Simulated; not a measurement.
# Pd2Cu2Se10Rb2, PBE: a self-consistent calculation at fixed positions

Program: an electronic-structure code (development build), plane waves with its own PAW datasets. The cell is strained, with displaced atoms. It was generated, and needn't be a real material.

## Input

Lengths are in Å, energies in eV and positions fractional. Keys for the starting density, mixing and convergence are left out.

```yaml
crystal:
  lattice:
    - [6.033061, 0.022425, 0.016246]
    - [0.026061, 7.113977, -0.068892]
    - [-1.822613, -0.090163, 8.548469]
  atoms:
    - { symbol: Pd, position: [0.504042, 0.981985, 0.492639] }
    - { symbol: Pd, position: [0.49047, 0.509861, 0.486836] }
    - { symbol: Cu, position: [0.115132, 0.255698, 0.599985] }
    - { symbol: Cu, position: [0.880021, 0.758757, 0.386621] }
    - { symbol: Se, position: [0.689734, 0.234411, 0.630239] }
    - { symbol: Se, position: [0.279331, 0.74999, 0.357317] }
    - { symbol: Se, position: [0.706041, 0.254356, 0.909515] }
    - { symbol: Se, position: [0.263262, 0.75226, 0.111748] }
    - { symbol: Se, position: [0.039754, 0.754293, 0.647953] }
    - { symbol: Se, position: [0.94947, 0.267906, 0.328424] }
    - { symbol: Se, position: [0.299424, 0.988745, 0.713985] }
    - { symbol: Se, position: [0.68208, 0.488382, 0.307614] }
    - { symbol: Se, position: [0.674245, 0.025357, 0.285151] }
    - { symbol: Se, position: [0.305085, 0.499971, 0.700252] }
    - { symbol: Rb, position: [0.260539, 0.253236, 0.044738] }
    - { symbol: Rb, position: [0.756415, 0.746975, 0.955977] }
kpoints:
  mp_grid: { grid: [3, 3, 2], shift: [0.5, 0.0, 0.5] }
magnetization:
  spin_polarized: false
scf:
  occupations: { method: fermi_dirac }
  lower_state_search: "off"
hamiltonian:
  pseudopotentials: { kind: paw }
  xc: pbe
basis:
  ecutwfc: 420
```

## Result

- Free energy: -88424.7610 eV per cell, -5526.5476 eV per atom (its zero depends on the PAW datasets)
- Energy extrapolated to zero smearing: -88424.7588 eV per cell
- Valence electrons: 252
- k-points at the start of the run: 9
- Spin: not polarised

Electrons near each atom are the smooth valence density's integral over a sphere (radii in Å: Pd 1.40, Cu 1.40, Se 1.40, Rb 1.40). The spheres may overlap, only waves up to 11 Å⁻¹ are summed, and the values aren't ionic charges.

| Atom | Electrons |
|---|---|
| Pd 1 | 17.74 |
| Pd 2 | 17.89 |
| Cu 3 | 18.92 |
| Cu 4 | 18.90 |
| Se 5 | 15.21 |
| Se 6 | 15.66 |
| Se 7 | 14.98 |
| Se 8 | 15.26 |
| Se 9 | 15.22 |
| Se 10 | 15.23 |
| Se 11 | 15.19 |
| Se 12 | 15.63 |
| Se 13 | 15.26 |
| Se 14 | 15.32 |
| Rb 15 | 7.51 |
| Rb 16 | 7.49 |

Long-wave Fourier components of the smooth valence density, as its integral over the cell times exp(-iG·r), in electrons:

| h k l | d, Å | Re | Im |
|---|---|---|---|
| 0 0 1 | 8.552 | -75.3 | -6.76 |
| 0 1 0 | 7.113 | -0.23 | 0.65 |
| 1 0 0 | 5.904 | -13.3 | -1.79 |
| 0 1 -1 | 5.522 | -26.2 | -5.10 |
| 0 1 1 | 5.417 | 30.2 | -1.54 |
| 1 0 -1 | 5.407 | -27.0 | 0.40 |
| 1 1 0 | 4.550 | 26.3 | 5.99 |
| 1 -1 0 | 4.536 | -28.7 | -2.22 |
| 1 0 1 | 4.449 | 31.5 | 1.67 |
| 1 1 -1 | 4.336 | 17.8 | 3.68 |
| 0 0 2 | 4.276 | -4.34 | 2.20 |
| 1 -1 -1 | 4.273 | -17.9 | -10.3 |
| 1 0 -2 | 3.861 | 40.1 | 9.40 |
| 1 -1 1 | 3.785 | 4.27 | 0.87 |

This state isn't known to be the ground state.
